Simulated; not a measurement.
# K2LiAlF6, PBE: a self-consistent calculation at fixed positions

Program: an electronic-structure code (development build), plane waves with its own PAW datasets. The cell is strained, with displaced atoms. It was generated, and needn't be a real material.

## Input

Lengths are in Å, energies in eV and positions fractional. Keys for the starting density, mixing and convergence are left out.

```yaml
crystal:
  lattice:
    - [-0.072315, 3.871689, 3.835601]
    - [3.886644, -0.050219, 3.813504]
    - [3.874981, 3.83793, -0.038556]
  atoms:
    - { symbol: K, position: [0.206928, 0.290022, 0.224378] }
    - { symbol: K, position: [0.724814, 0.755177, 0.739519] }
    - { symbol: Li, position: [0.507358, 0.515371, 0.545756] }
    - { symbol: Al, position: [0.984753, 0.00697, 0.999242] }
    - { symbol: F, position: [0.773631, 0.259272, 0.183606] }
    - { symbol: F, position: [0.230079, 0.805375, 0.22127] }
    - { symbol: F, position: [0.237576, 0.78441, 0.73762] }
    - { symbol: F, position: [0.756465, 0.258194, 0.760141] }
    - { symbol: F, position: [0.21177, 0.238179, 0.793551] }
    - { symbol: F, position: [0.762437, 0.79904, 0.255735] }
kpoints:
  mp_grid: { grid: [4, 4, 4], shift: [0.5, 0.0, 0.0] }
magnetization:
  spin_polarized: false
scf:
  occupations: { method: fermi_dirac }
  lower_state_search: "off"
hamiltonian:
  pseudopotentials: { kind: paw }
  xc: pbe
basis:
  ecutwfc: 420
```

## Result

- Free energy: -8681.9739 eV per cell, -868.1974 eV per atom (its zero depends on the PAW datasets)
- Energy extrapolated to zero smearing: -8681.9739 eV per cell
- Valence electrons: 66
- k-points at the start of the run: 32
- Spin: not polarised

Electrons near each atom are the smooth valence density's integral over a sphere (radii in Å: K 1.40, Li 1.40, Al 1.40, F 0.96). The spheres may overlap, only waves up to 11 Å⁻¹ are summed, and the values aren't ionic charges.

| Atom | Electrons |
|---|---|
| K 1 | 7.91 |
| K 2 | 7.92 |
| Li 3 | 3.62 |
| Al 4 | 5.44 |
| F 5 | 6.82 |
| F 6 | 6.78 |
| F 7 | 6.77 |
| F 8 | 6.80 |
| F 9 | 6.81 |
| F 10 | 6.83 |

Long-wave Fourier components of the smooth valence density, as its integral over the cell times exp(-iG·r), in electrons:

| h k l | d, Å | Re | Im |
|---|---|---|---|
| 1 0 0 | 4.529 | 4.28 | 0.49 |
| 0 1 0 | 4.495 | 2.83 | -0.48 |
| 0 0 1 | 4.478 | 4.87 | 1.06 |
| 1 1 1 | 4.418 | 4.57 | 0.37 |
| 0 1 1 | 3.916 | 2.67 | -6.86 |
| 1 0 1 | 3.879 | 3.53 | -4.08 |
| 1 1 0 | 3.844 | 3.40 | -4.75 |
| 1 -1 0 | 2.786 | 0.76 | 1.95 |
| 1 0 -1 | 2.765 | 2.22 | 1.73 |
| 0 1 -1 | 2.736 | 0.75 | -3.69 |
| 1 1 2 | 2.727 | 0.42 | -4.78 |
| 2 1 1 | 2.724 | 0.78 | 4.86 |
| 1 2 1 | 2.722 | 1.56 | -0.08 |
| 1 -1 -1 | 2.379 | -3.90 | 0.24 |

This state isn't known to be the ground state.
